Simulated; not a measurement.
# Ga2Tm, HSE06: a self-consistent calculation at fixed positions

Program: an electronic-structure code (development build), plane waves with its own PAW datasets. The cell is a known structure type with other elements put in, at an estimated volume. It was generated, and needn't be a real material.

## Input

Lengths are in Å, energies in eV and positions fractional. Keys for the starting density, mixing and convergence are left out.

```yaml
crystal:
  lattice:
    - [4.206752, 0.0, 0.0]
    - [-2.103376, 3.643158, 0.0]
    - [0.0, 0.0, 4.041703]
  atoms:
    - { symbol: Ga, position: [0.3333, 0.6667, 0.5] }
    - { symbol: Ga, position: [0.6666, 0.3333, 0.5] }
    - { symbol: Tm, position: [0.0, 0.0, 0.0] }
kpoints:
  mp_grid: { grid: [3, 3, 3], shift: [0, 0, 0] }
magnetization:
  spin_polarized: false
scf:
  occupations: { method: fermi_dirac, width: 0.0121 }
hamiltonian:
  pseudopotentials: { kind: paw }
  xc: hse06
basis:
  ecutwfc: 420
```

## Result

The hybrid ran on the mesh above. Its free energy and density were then corrected to a 5×5×5 mesh, by adding the change that a PBE run showed between the two meshes.

- Free energy: -20477.3105 eV per cell, -6825.7702 eV per atom (its zero depends on the PAW datasets)
- Valence electrons: 49
- Spin: not polarised

Electrons near each atom are the smooth valence density's integral over a sphere (radii in Å: Ga 1.40, Tm 1.40). The spheres may overlap, only waves up to 11 Å⁻¹ are summed, and the values aren't ionic charges.

| Atom | Electrons |
|---|---|
| Ga 1 | 12.30 |
| Ga 2 | 12.30 |
| Tm 3 | 20.77 |

Long-wave Fourier components of the smooth valence density, as the integral over the cell of the density times exp(-iG·r), in electrons:

| h k l | d, Å | Re | Im |
|---|---|---|---|
| 0 0 1 | 4.042 | -2.78 | 0.00 |
| 0 1 0 | 3.643 | 7.24 | 0.00 |
| 1 0 0 | 3.643 | 7.23 | 0.00 |
| 1 -1 0 | 3.643 | 7.23 | 0.00 |
| 0 1 1 | 2.706 | 23.2 | 0.00 |
| 0 1 -1 | 2.706 | 23.2 | 0.00 |
| 1 0 1 | 2.706 | 23.2 | 0.00 |
| 1 0 -1 | 2.706 | 23.2 | 0.00 |
| 1 -1 1 | 2.706 | 23.2 | 0.00 |
| 1 -1 -1 | 2.706 | 23.2 | 0.00 |
| 1 1 0 | 2.103 | 26.5 | 0.00 |
| 1 -2 0 | 2.103 | 26.5 | 0.00 |
| 2 -1 0 | 2.103 | 26.5 | 0.01 |
| 0 0 2 | 2.021 | 25.7 | 0.00 |

A later search on this cell and these settings reached a state 148 meV per atom lower, so the state above isn't the ground state. Spin polarisation was switched off, and a magnetic state may lie much lower.
